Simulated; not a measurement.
# ReO6YSr2, r2SCAN: a self-consistent calculation at fixed positions

Program: an electronic-structure code (development build), plane waves with its own PAW datasets. The cell is a slab in vacuum. It was generated, and needn't be a real material.

## Input

Lengths are in Å, energies in eV and positions fractional. Keys for the starting density, mixing and convergence are left out.

```yaml
crystal:
  lattice:
    - [5.820088, 0.0, 0.0]
    - [2.903226, 5.189722, 0.0]
    - [0.0, 0.0, 12.707888]
  atoms:
    - { symbol: Re, position: [0.313514, 0.301097, 0.32106] }
    - { symbol: O, position: [0.809828, 0.245797, 0.056619] }
    - { symbol: O, position: [0.27674, 0.793406, 0.047912] }
    - { symbol: O, position: [0.468377, 0.951187, 0.21388] }
    - { symbol: O, position: [0.943573, 0.433421, 0.227257] }
    - { symbol: O, position: [0.507063, 0.442937, 0.229217] }
    - { symbol: O, position: [0.805389, 0.797248, 0.046381] }
    - { symbol: "Y", position: [0.63201, 0.621341, 0.131332] }
    - { symbol: Sr, position: [0.317474, 0.269482, 0.043125] }
    - { symbol: Sr, position: [0.010671, 0.930441, 0.227514] }
kpoints:
  mp_grid: { grid: [4, 4, 1], shift: [0.5, 0.0, 0.0] }
magnetization:
  spin_polarized: false
scf:
  occupations: { method: fermi_dirac }
  lower_state_search: "off"
hamiltonian:
  pseudopotentials: { kind: paw }
  xc: r2scan
basis:
  ecutwfc: 500
```

## Result

- Free energy: -25256.6780 eV per cell, -2525.6678 eV per atom (its zero depends on the PAW datasets)
- Energy extrapolated to zero smearing: -25256.4116 eV per cell
- Valence electrons: 82
- k-points at the start of the run: 8
- Spin: not polarised

Electrons near each atom are the smooth valence density's integral over a sphere (radii in Å: Re 1.40, O 0.95, Y 1.40, Sr 1.40). The spheres may overlap, only waves up to 11 Å⁻¹ are summed, and the values aren't ionic charges.

| Atom | Electrons |
|---|---|
| Re 1 | 13.18 |
| O 2 | 5.47 |
| O 3 | 5.51 |
| O 4 | 5.62 |
| O 5 | 5.59 |
| O 6 | 5.65 |
| O 7 | 5.49 |
| Y 8 | 9.89 |
| Sr 9 | 7.90 |
| Sr 10 | 7.96 |

Long-wave Fourier components of the smooth valence density, as its integral over the cell times exp(-iG·r), in electrons:

| h k l | d, Å | Re | Im |
|---|---|---|---|
| 0 0 1 | 12.708 | 31.4 | -55.5 |
| 0 0 2 | 6.354 | -11.7 | -21.4 |
| 0 1 0 | 5.190 | -5.67 | -6.85 |
| 1 0 0 | 5.079 | -8.61 | -5.65 |
| 1 1 0 | 5.074 | -6.15 | 0.05 |
| 0 1 1 | 4.804 | -5.27 | 12.6 |
| 0 1 -1 | 4.804 | 6.98 | 1.61 |
| 1 0 1 | 4.716 | -6.23 | 13.6 |
| 1 0 -1 | 4.716 | 3.11 | 0.55 |
| 1 1 1 | 4.712 | 2.88 | -1.87 |
| 1 1 -1 | 4.712 | 4.23 | -11.1 |
| 0 0 3 | 4.236 | 8.13 | 0.22 |
| 0 1 2 | 4.019 | 15.5 | 4.76 |
| 0 1 -2 | 4.019 | -7.80 | 4.96 |

This state isn't known to be the ground state.
